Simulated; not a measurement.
# La2Fe2AsSbO2, r2SCAN with spin-orbit coupling: a self-consistent calculation at fixed positions

Program: an electronic-structure code (development build), plane waves with its own PAW datasets. The cell is a crystal's, with a point defect. It was generated, and needn't be a real material.

## Input

Lengths are in Å, energies in eV and positions fractional. Keys for the starting density, mixing and convergence are left out.

```yaml
crystal:
  lattice:
    - [4.074978, -0.024455, -0.009275]
    - [-0.024455, 4.058405, 0.021713]
    - [-0.02009, 0.047032, 8.813858]
  atoms:
    - { symbol: La, position: [0.265912, 0.242042, 0.142743] }
    - { symbol: La, position: [0.733636, 0.744611, 0.85498] }
    - { symbol: Fe, position: [0.743122, 0.237339, 0.489412], spin: 4, spin_axis: [-0.00228, 0.00534, 0.99998] }
    - { symbol: Fe, position: [0.257104, 0.740747, 0.501278], spin: -4, spin_axis: [-0.00228, 0.00534, 0.99998] }
    - { symbol: As, position: [0.252662, 0.268912, 0.654887] }
    - { symbol: Sb, position: [0.747693, 0.777623, 0.35233] }
    - { symbol: O, position: [0.749877, 0.252546, 0.998858] }
    - { symbol: O, position: [0.235711, 0.729683, 0.004913] }
kpoints:
  mp_grid: { grid: [5, 5, 2], shift: [0.0, 0.0, 0.5] }
magnetization:
  noncollinear: true
  spin_orbit: true
scf:
  occupations: { method: fermi_dirac }
hamiltonian:
  pseudopotentials: { kind: paw_fr }
  xc: r2scan
total_charge: 1
basis:
  ecutwfc: 500
```

## Result

- Free energy: -33979.0106 eV per cell, -4247.3763 eV per atom (its zero depends on the PAW datasets)
- Energy extrapolated to zero smearing: -33978.9699 eV per cell
- Valence electrons: 95
- k-points at the start of the run: 50
- Spin: spinor wavefunctions
- Total spin moment of the cell: about (0.0, 0.0, 0.0) μB

Electrons near each atom are the smooth valence density's integral over a sphere (radii in Å: La 1.40, Fe 1.40, As 1.40, Sb 1.40, O 0.95). The spheres may overlap, only waves up to 11 Å⁻¹ are summed, and the values aren't ionic charges. The spin moments are the program's own, under a smooth weight round each atom that overlaps its neighbours', so an atom can show some of a neighbour's spin and they needn't add up to the total.

| Atom | Electrons | Spin moment (x, y, z), μB |
|---|---|---|
| La 1 | 8.23 | 0.00, 0.00, 0.00 |
| La 2 | 8.16 | 0.00, 0.00, 0.00 |
| Fe 3 | 15.78 | -0.01, 0.01, 2.58 |
| Fe 4 | 15.72 | 0.01, -0.01, -2.60 |
| As 5 | 14.23 | 0.00, 0.00, 0.00 |
| Sb 6 | 13.63 | 0.00, 0.00, 0.02 |
| O 7 | 5.70 | 0.00, 0.00, -0.01 |
| O 8 | 5.70 | 0.00, 0.00, 0.01 |

Long-wave Fourier components of the smooth valence density, as its integral over the cell times exp(-iG·r), in electrons:

| h k l | d, Å | Re | Im |
|---|---|---|---|
| 0 0 1 | 8.813 | -23.3 | -0.37 |
| 0 0 2 | 4.407 | 26.9 | 0.88 |
| 1 0 0 | 4.075 | -2.29 | -0.88 |
| 0 1 0 | 4.058 | 0.12 | -1.04 |
| 1 0 -1 | 3.705 | -8.90 | 0.17 |
| 0 1 1 | 3.701 | 6.97 | -2.93 |
| 1 0 1 | 3.692 | 11.1 | 0.10 |
| 0 1 -1 | 3.671 | -9.51 | 3.03 |
| 0 1 2 | 3.001 | -23.9 | 3.66 |
| 1 0 -2 | 2.998 | 27.5 | 1.10 |
| 1 0 2 | 2.985 | -27.9 | 0.97 |
| 0 1 -2 | 2.969 | 22.8 | -1.24 |
| 0 0 3 | 2.938 | -2.43 | -3.37 |
| 1 -1 0 | 2.893 | -5.37 | 3.99 |

This state isn't known to be the ground state.
